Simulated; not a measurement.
# Ca6As6, PBE: a self-consistent calculation at fixed positions

Program: an electronic-structure code (development build), plane waves with its own PAW datasets. The cell is a slab in vacuum. It was generated, and needn't be a real material.

## Input

Lengths are in Å, energies in eV and positions fractional. Keys for the starting density, mixing and convergence are left out.

```yaml
crystal:
  lattice:
    - [7.793766, 0.0, 0.0]
    - [0.322533, 5.947518, 0.0]
    - [0.0, 0.0, 16.27085]
  atoms:
    - { symbol: Ca, position: [0.751874, 0.511571, 0.204646] }
    - { symbol: Ca, position: [0.272251, 0.502673, 0.100899] }
    - { symbol: Ca, position: [0.214714, 0.498939, 0.359351] }
    - { symbol: As, position: [0.589617, 0.316964, 0.35713] }
    - { symbol: As, position: [0.56538, 0.706946, 0.344739] }
    - { symbol: As, position: [0.583919, 0.223423, 0.073012] }
    - { symbol: As, position: [0.590685, 0.7655, 0.078993] }
    - { symbol: As, position: [0.036709, 0.218588, 0.217885] }
    - { symbol: As, position: [0.066043, 0.799624, 0.21789] }
    - { symbol: Ca, position: [0.919731, 0.995119, 0.074878] }
    - { symbol: Ca, position: [0.395027, 0.007599, 0.218712] }
    - { symbol: Ca, position: [0.887127, 0.010167, 0.33818] }
kpoints:
  mp_grid: { grid: [3, 3, 1], shift: [0.5, 0.0, 0.0] }
magnetization:
  spin_polarized: false
scf:
  occupations: { method: fermi_dirac }
  lower_state_search: "off"
hamiltonian:
  pseudopotentials: { kind: paw }
  xc: pbe
basis:
  ecutwfc: 420
```

## Result

- Free energy: -40044.4763 eV per cell, -3337.0397 eV per atom (its zero depends on the PAW datasets)
- Energy extrapolated to zero smearing: -40044.3696 eV per cell
- Valence electrons: 150
- k-points at the start of the run: 5
- Spin: not polarised

Electrons near each atom are the smooth valence density's integral over a sphere (radii in Å: Ca 1.40, As 1.40). The spheres may overlap, only waves up to 11 Å⁻¹ are summed, and the values aren't ionic charges.

| Atom | Electrons |
|---|---|
| Ca 1 | 8.56 |
| Ca 2 | 8.40 |
| Ca 3 | 8.36 |
| As 4 | 14.08 |
| As 5 | 14.10 |
| As 6 | 13.95 |
| As 7 | 13.96 |
| As 8 | 14.24 |
| As 9 | 14.23 |
| Ca 10 | 8.48 |
| Ca 11 | 8.46 |
| Ca 12 | 8.57 |

Long-wave Fourier components of the smooth valence density, as the integral over the cell of the density times exp(-iG·r), in electrons:

| h k l | d, Å | Re | Im |
|---|---|---|---|
| 0 0 1 | 16.271 | 24.5 | -111 |
| 0 0 2 | 8.135 | -32.0 | -14.6 |
| 1 0 0 | 7.782 | -14.7 | 15.4 |
| 1 0 1 | 7.021 | 5.14 | 5.88 |
| 1 0 -1 | 7.021 | -8.37 | 2.16 |
| 0 1 0 | 5.947 | 1.30 | 0.45 |
| 1 0 2 | 5.624 | -25.9 | 0.38 |
| 1 0 -2 | 5.624 | -20.2 | 18.1 |
| 0 1 1 | 5.586 | 11.7 | 0.21 |
| 0 1 -1 | 5.586 | 9.39 | 1.62 |
| 0 0 3 | 5.424 | 16.3 | -20.6 |
| 1 1 0 | 4.854 | 18.6 | 4.18 |
| 0 1 2 | 4.801 | -0.40 | -13.9 |
| 0 1 -2 | 4.801 | -3.21 | 9.66 |

This state isn't known to be the ground state.
